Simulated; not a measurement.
# Ga6Dy2, PBE: a self-consistent calculation at fixed positions

Program: an electronic-structure code (development build), plane waves with its own PAW datasets. The cell matches entry 1524226 of the Crystallography Open Database, at 0.994 times its volume per atom.

## Input

Lengths are in Å, energies in eV and positions fractional. Keys for the starting density, mixing and convergence are left out.

```yaml
crystal:
  lattice:
    - [4.26271439, 0.0, 0.0]
    - [0.0, 4.26271439, 0.0]
    - [0.0, 0.0, 8.52542879]
  atoms:
    - { symbol: Ga, position: [0.0, 0.5, 0.25] }
    - { symbol: Ga, position: [0.0, 0.5, 0.75] }
    - { symbol: Ga, position: [0.5, 0.0, 0.25] }
    - { symbol: Ga, position: [0.5, 0.0, 0.75] }
    - { symbol: Ga, position: [0.5, 0.5, 0.0] }
    - { symbol: Ga, position: [0.5, 0.5, 0.5] }
    - { symbol: Dy, position: [0.0, 0.0, 0.0] }
    - { symbol: Dy, position: [0.0, 0.0, 0.5] }
  symmetry: { detect: false, time_reversal: true }
kpoints:
  mp_grid: { grid: [4, 4, 2], shift: [0.5, 0.5, 0.5] }
magnetization:
  spin_polarized: true
scf:
  occupations: { method: fermi_dirac, width: 0.1194 }
  lower_state_search: "off"
hamiltonian:
  pseudopotentials: { kind: paw }
  xc: pbe
basis:
  ecutwfc: 420
```

## Result

- Free energy: -43913.0900 eV per cell, -5489.1363 eV per atom (its zero depends on the PAW datasets)
- Energy extrapolated to zero smearing: -43912.8839 eV per cell
- Valence electrons: 118
- k-points at the start of the run: 16
- Spin: collinear
- Total spin moment of the cell: about 0.0 μB

Electrons near each atom are the smooth valence density's integral over a sphere (radii in Å: Ga 1.40, Dy 1.40). The spheres may overlap, only waves up to 11 Å⁻¹ are summed, and the values aren't ionic charges. The spin moments are the program's own, from other spheres that don't overlap.

| Atom | Electrons | Spin moment, μB |
|---|---|---|
| Ga 1 | 11.89 | 0.00 |
| Ga 2 | 11.89 | 0.00 |
| Ga 3 | 11.89 | 0.00 |
| Ga 4 | 11.89 | 0.00 |
| Ga 5 | 11.89 | 0.02 |
| Ga 6 | 11.89 | -0.02 |
| Dy 7 | 17.85 | -4.71 |
| Dy 8 | 17.85 | 4.71 |

Long-wave Fourier components of the smooth valence density, as its integral over the cell times exp(-iG·r), in electrons:

| h k l | d, Å | Re | Im |
|---|---|---|---|
| 0 0 2 | 4.263 | 9.70 | 0.00 |
| 0 1 0 | 4.263 | 9.70 | 0.00 |
| 1 0 0 | 4.263 | 9.70 | 0.00 |
| 0 1 2 | 3.014 | 6.91 | 0.00 |
| 0 1 -2 | 3.014 | 6.91 | 0.00 |
| 1 0 2 | 3.014 | 6.91 | 0.00 |
| 1 0 -2 | 3.014 | 6.91 | 0.00 |
| 1 1 0 | 3.014 | 6.91 | 0.00 |
| 1 -1 0 | 3.014 | 6.91 | 0.00 |
| 1 1 2 | 2.461 | 69.4 | 0.00 |
| 1 1 -2 | 2.461 | 69.4 | 0.00 |
| 1 -1 2 | 2.461 | 69.4 | 0.00 |
| 1 -1 -2 | 2.461 | 69.4 | 0.00 |
| 0 0 4 | 2.131 | 62.0 | 0.00 |

This state isn't known to be the ground state. An open f shell has many self-consistent states, and a run often ends in a higher one.
